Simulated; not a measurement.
# TiS2, revPBE0: a self-consistent calculation at fixed positions

Program: an electronic-structure code (development build), plane waves with its own PAW datasets. The cell is a known structure type with other elements put in, then strained and with its atoms displaced. It was generated, and needn't be a real material.

## Input

Lengths are in Å, energies in eV and positions fractional. Keys for the starting density, mixing and convergence are left out.

```yaml
crystal:
  lattice:
    - [3.30056, -0.011416, -0.043934]
    - [-1.660166, 2.838564, 0.045783]
    - [-0.07455, 0.046664, 5.533537]
  atoms:
    - { symbol: Ti, position: [0.010799, 0.996931, 0.003331], spin: 1.0 }
    - { symbol: S, position: [0.357939, 0.696607, 0.266378] }
    - { symbol: S, position: [0.63458, 0.285136, 0.744655] }
kpoints:
  mp_grid: { grid: [4, 4, 2], shift: [0, 0, 0] }
magnetization:
  spin_polarized: true
scf:
  occupations: { method: fermi_dirac }
hamiltonian:
  pseudopotentials: { kind: paw }
  xc: revpbe0
basis:
  ecutwfc: 420
```

## Result

The hybrid ran on the mesh above. Its free energy and density were then corrected to a 6×6×3 mesh, by adding the change that a revPBE run showed between the two meshes.

- Free energy: -4314.6483 eV per cell, -1438.2161 eV per atom (its zero depends on the PAW datasets)
- Valence electrons: 24
- k-points at the start of the run: 20
- Spin: collinear, with every site's spin moment under 0.01 μB

Electrons near each atom are the smooth valence density's integral over a sphere (radii in Å: Ti 1.40, S 1.32). The spheres may overlap, only waves up to 11 Å⁻¹ are summed, and the values aren't ionic charges.

| Atom | Electrons |
|---|---|
| Ti 1 | 11.22 |
| S 2 | 5.47 |
| S 3 | 5.49 |

Long-wave Fourier components of the smooth valence density, as its integral over the cell times exp(-iG·r), in electrons:

| h k l | d, Å | Re | Im |
|---|---|---|---|
| 0 0 1 | 5.532 | 9.34 | -0.19 |
| 1 -1 0 | 2.860 | 4.15 | -0.52 |
| 1 0 0 | 2.843 | 3.75 | -0.55 |
| 0 1 0 | 2.833 | 5.55 | 0.05 |
| 0 0 2 | 2.766 | 2.20 | 0.03 |
| 1 -1 -1 | 2.574 | 3.12 | -0.43 |
| 1 0 -1 | 2.544 | 9.12 | -0.11 |
| 0 1 1 | 2.538 | 9.90 | 0.07 |
| 1 0 1 | 2.514 | 3.40 | -0.53 |
| 1 -1 1 | 2.508 | 9.12 | -0.87 |
| 0 1 -1 | 2.504 | 2.68 | -0.08 |
| 1 -1 -2 | 2.020 | 5.81 | -0.18 |
| 1 0 -2 | 1.997 | 5.69 | -0.01 |
| 0 1 2 | 1.996 | 5.13 | -0.10 |

This state isn't known to be the ground state. A hybrid can settle in a wrong state on a partly filled d or f shell, so these values are doubtful.
